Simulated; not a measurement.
# Pa, r2SCAN: a self-consistent calculation at fixed positions

Program: an electronic-structure code (development build), plane waves with its own PAW datasets. The cell is a known structure type with other elements put in, at an estimated volume. It was generated, and needn't be a real material.

## Input

Lengths are in Å, energies in eV and positions fractional. Keys for the starting density, mixing and convergence are left out.

```yaml
crystal:
  lattice:
    - [0.0, 2.341911, 2.341911]
    - [2.341911, 0.0, 2.341911]
    - [2.341911, 2.341911, 0.0]
  atoms:
    - { symbol: Pa, position: [0.0, 0.0, 0.0] }
kpoints:
  mp_grid: { grid: [7, 7, 7], shift: [0.0, 0.0, 0.0] }
magnetization:
  spin_polarized: false
scf:
  occupations: { method: cold, width: 0.0597 }
  lower_state_search: "off"
hamiltonian:
  pseudopotentials: { kind: paw }
  xc: r2scan
basis:
  ecutwfc: 500
```

## Result

- Free energy: -13657.4529 eV per cell, -13657.4529 eV per atom (its zero depends on the PAW datasets)
- Energy extrapolated to zero smearing: -13657.4525 eV per cell
- Valence electrons: 13
- k-points at the start of the run: 20
- Spin: not polarised

Electrons near each atom are the smooth valence density's integral over a sphere (radii in Å: Pa 1.40). The spheres may overlap, only waves up to 11 Å⁻¹ are summed, and the values aren't ionic charges.

| Atom | Electrons |
|---|---|
| Pa 1 | 9.92 |

Long-wave Fourier components of the smooth valence density, as its integral over the cell times exp(-iG·r), in electrons:

| h k l | d, Å | Re | Im |
|---|---|---|---|
| 0 0 1 | 2.704 | 3.73 | 0.00 |
| 0 1 0 | 2.704 | 3.73 | 0.00 |
| 1 0 0 | 2.704 | 3.73 | 0.00 |
| 1 1 1 | 2.704 | 3.73 | 0.00 |
| 0 1 1 | 2.342 | 2.60 | 0.00 |
| 1 0 1 | 2.342 | 2.60 | 0.00 |
| 1 1 0 | 2.342 | 2.60 | 0.00 |
| 0 1 -1 | 1.656 | 0.67 | 0.00 |
| 1 0 -1 | 1.656 | 0.67 | 0.00 |
| 1 1 2 | 1.656 | 0.67 | 0.00 |
| 1 -1 0 | 1.656 | 0.67 | 0.00 |
| 1 2 1 | 1.656 | 0.67 | 0.00 |
| 2 1 1 | 1.656 | 0.67 | 0.00 |
| 0 0 2 | 1.352 | -0.10 | 0.00 |

This state isn't known to be the ground state.
